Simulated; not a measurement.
# Pb3Th, PBE: a self-consistent calculation at fixed positions

Program: an electronic-structure code (development build), plane waves with its own PAW datasets. The cell is strained, with displaced atoms. It was generated, and needn't be a real material.

## Input

Lengths are in Å, energies in eV and positions fractional. Keys for the starting density, mixing and convergence are left out.

```yaml
crystal:
  lattice:
    - [4.850068, 0.066113, -0.001362]
    - [0.066113, 4.942686, -0.028625]
    - [-0.001362, -0.028625, 4.867078]
  atoms:
    - { symbol: Pb, position: [0.058515, 0.534351, 0.542363] }
    - { symbol: Pb, position: [0.46266, 0.020159, 0.511807] }
    - { symbol: Pb, position: [0.5051, 0.498638, 0.991523] }
    - { symbol: Th, position: [0.977353, 0.010243, 0.989698] }
kpoints:
  mp_grid: { grid: [4, 4, 4], shift: [0.5, 0.5, 0.5] }
magnetization:
  spin_polarized: false
scf:
  occupations: { method: fermi_dirac }
  lower_state_search: "off"
hamiltonian:
  pseudopotentials: { kind: paw }
  xc: pbe
basis:
  ecutwfc: 420
```

## Result

- Free energy: -48953.4478 eV per cell, -12238.3619 eV per atom (its zero depends on the PAW datasets)
- Energy extrapolated to zero smearing: -48953.4000 eV per cell
- Valence electrons: 54
- k-points at the start of the run: 32
- Spin: not polarised

Electrons near each atom are the smooth valence density's integral over a sphere (radii in Å: Pb 1.40, Th 1.40). The spheres may overlap, only waves up to 11 Å⁻¹ are summed, and the values aren't ionic charges.

| Atom | Electrons |
|---|---|
| Pb 1 | 12.12 |
| Pb 2 | 12.11 |
| Pb 3 | 12.10 |
| Th 4 | 8.52 |

Long-wave Fourier components of the smooth valence density, as its integral over the cell times exp(-iG·r), in electrons:

| h k l | d, Å | Re | Im |
|---|---|---|---|
| 0 1 0 | 4.941 | -3.10 | 0.38 |
| 0 0 1 | 4.867 | -2.90 | 4.69 |
| 1 0 0 | 4.849 | -3.79 | -4.93 |
| 1 1 0 | 3.508 | -2.26 | 4.02 |
| 0 1 -1 | 3.488 | -3.75 | 0.61 |
| 0 1 1 | 3.447 | -4.54 | -2.73 |
| 1 0 -1 | 3.436 | -4.10 | 4.49 |
| 1 0 1 | 3.434 | -2.32 | 7.23 |
| 1 -1 0 | 3.415 | -3.25 | -1.11 |
| 1 1 -1 | 2.858 | 24.2 | -1.44 |
| 1 1 1 | 2.835 | 22.0 | -4.34 |
| 1 -1 1 | 2.806 | 23.1 | 0.11 |
| 1 -1 -1 | 2.785 | 23.0 | 3.47 |
| 0 2 0 | 2.470 | 19.3 | -4.15 |

This state isn't known to be the ground state.
